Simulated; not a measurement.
# Ir2Mg6, PBE: a self-consistent calculation at fixed positions

Program: an electronic-structure code (development build), plane waves with its own PAW datasets. The cell is a crystal's, with a point defect. It was generated, and needn't be a real material.

## Input

Lengths are in Å, energies in eV and positions fractional. Keys for the starting density, mixing and convergence are left out.

```yaml
crystal:
  lattice:
    - [4.518009, 0.069732, -0.118898]
    - [-2.198615, 3.86841, 0.179848]
    - [-0.215084, 0.251492, 8.040715]
  atoms:
    - { symbol: Ir, position: [0.341362, 0.61808, 0.599438] }
    - { symbol: Mg, position: [0.639851, 0.363711, 0.07507] }
    - { symbol: Mg, position: [0.315101, 0.691548, 0.878955] }
    - { symbol: Mg, position: [0.619174, 0.295451, 0.396958] }
    - { symbol: Mg, position: [0.063384, 0.017529, 0.248561] }
    - { symbol: Mg, position: [0.061934, 0.014443, 0.717744] }
    - { symbol: Mg, position: [0.392069, 0.704537, 0.299569] }
    - { symbol: Ir, position: [0.649193, 0.310292, 0.751125] }
kpoints:
  mp_grid: { grid: [5, 5, 3], shift: [0.5, 0.5, 0.5] }
magnetization:
  spin_polarized: false
scf:
  occupations: { method: gaussian, width: 0.0216 }
  lower_state_search: "off"
hamiltonian:
  pseudopotentials: { kind: paw }
  xc: pbe
basis:
  ecutwfc: 420
```

## Result

- Free energy: -35410.3277 eV per cell, -4426.2910 eV per atom (its zero depends on the PAW datasets)
- Energy extrapolated to zero smearing: -35410.3270 eV per cell
- Valence electrons: 94
- k-points at the start of the run: 38
- Spin: not polarised

Electrons near each atom are the smooth valence density's integral over a sphere (radii in Å: Ir 1.40, Mg 1.40). The spheres may overlap, only waves up to 11 Å⁻¹ are summed, and the values aren't ionic charges.

| Atom | Electrons |
|---|---|
| Ir 1 | 16.08 |
| Mg 2 | 9.15 |
| Mg 3 | 9.45 |
| Mg 4 | 9.26 |
| Mg 5 | 9.19 |
| Mg 6 | 9.54 |
| Mg 7 | 9.50 |
| Ir 8 | 16.08 |

Long-wave Fourier components of the smooth valence density, as its integral over the cell times exp(-iG·r), in electrons:

| h k l | d, Å | Re | Im |
|---|---|---|---|
| 0 0 1 | 8.020 | -9.69 | 12.4 |
| 0 0 2 | 4.010 | -23.2 | -1.02 |
| 1 0 0 | 3.962 | -19.8 | -7.33 |
| 0 1 0 | 3.896 | -10.3 | -3.35 |
| 1 -1 0 | 3.849 | -6.94 | -4.94 |
| 0 1 1 | 3.595 | 2.48 | -8.45 |
| 1 -1 -1 | 3.580 | 0.00 | -2.76 |
| 1 0 -1 | 3.575 | 1.08 | 7.52 |
| 1 0 1 | 3.530 | 5.74 | 4.66 |
| 0 1 -1 | 3.420 | 0.31 | 2.79 |
| 1 -1 1 | 3.369 | -2.75 | -13.6 |
| 1 -1 -2 | 2.891 | -7.92 | 14.3 |
| 0 1 2 | 2.887 | -15.9 | 4.18 |
| 1 0 -2 | 2.841 | -7.87 | 7.92 |

This state isn't known to be the ground state.
